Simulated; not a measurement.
# Ba2CaTeO6, B3LYP: a self-consistent calculation at fixed positions

Program: an electronic-structure code (development build), plane waves with its own PAW datasets. The cell is strained, with displaced atoms. It was generated, and needn't be a real material.

## Input

Lengths are in Å, energies in eV and positions fractional. Keys for the starting density, mixing and convergence are left out.

```yaml
crystal:
  lattice:
    - [-0.026909, 4.012738, 4.044162]
    - [4.055819, -0.099154, 4.116407]
    - [4.111456, 4.140621, -0.154792]
  atoms:
    - { symbol: Ba, position: [0.234752, 0.282345, 0.228748] }
    - { symbol: Ba, position: [0.742111, 0.771064, 0.76474] }
    - { symbol: Ca, position: [0.016468, 0.03133, 0.954573] }
    - { symbol: Te, position: [0.483135, 0.503852, 0.501491] }
    - { symbol: O, position: [0.740464, 0.262685, 0.26481] }
    - { symbol: O, position: [0.293189, 0.762716, 0.242445] }
    - { symbol: O, position: [0.242417, 0.761567, 0.72562] }
    - { symbol: O, position: [0.772081, 0.228721, 0.742658] }
    - { symbol: O, position: [0.302944, 0.238146, 0.700478] }
    - { symbol: O, position: [0.697644, 0.738165, 0.331031] }
kpoints:
  mp_grid: { grid: [2, 2, 2], shift: [0, 0, 0] }
magnetization:
  spin_polarized: false
scf:
  occupations: { method: fermi_dirac }
hamiltonian:
  pseudopotentials: { kind: paw }
  xc: b3lyp
basis:
  ecutwfc: 420
```

## Result

The hybrid ran on the mesh above. Its free energy and density were then corrected to a 4×4×4 mesh, by adding the change that a BLYP run showed between the two meshes.

- Free energy: -24171.7110 eV per cell, -2417.1711 eV per atom (its zero depends on the PAW datasets)
- Valence electrons: 82
- k-points at the start of the run: 8
- Spin: not polarised

Electrons near each atom are the smooth valence density's integral over a sphere (radii in Å: Ba 1.40, Ca 1.40, Te 1.40, O 0.95). The spheres may overlap, only waves up to 11 Å⁻¹ are summed, and the values aren't ionic charges.

| Atom | Electrons |
|---|---|
| Ba 1 | 7.37 |
| Ba 2 | 7.41 |
| Ca 3 | 9.37 |
| Te 4 | 15.25 |
| O 5 | 5.77 |
| O 6 | 5.81 |
| O 7 | 5.79 |
| O 8 | 5.77 |
| O 9 | 5.86 |
| O 10 | 5.80 |

Long-wave Fourier components of the smooth valence density, as its integral over the cell times exp(-iG·r), in electrons:

| h k l | d, Å | Re | Im |
|---|---|---|---|
| 0 0 1 | 4.894 | -9.26 | 2.66 |
| 0 1 0 | 4.807 | -3.99 | -1.05 |
| 1 0 0 | 4.698 | -8.55 | -1.74 |
| 1 1 1 | 4.657 | -7.99 | -0.62 |
| 1 1 0 | 4.152 | 18.2 | -2.99 |
| 1 0 1 | 4.122 | 18.1 | 2.85 |
| 0 1 1 | 4.096 | 17.4 | 2.83 |
| 0 1 -1 | 3.009 | 12.5 | -6.32 |
| 1 0 -1 | 2.945 | 13.9 | -3.90 |
| 1 1 2 | 2.914 | 10.9 | 1.11 |
| 1 -1 0 | 2.897 | 11.4 | 3.44 |
| 1 2 1 | 2.888 | 11.2 | -3.00 |
| 2 1 1 | 2.848 | 12.3 | 4.51 |
| 1 1 -1 | 2.553 | 1.42 | -2.66 |

This state isn't known to be the ground state.
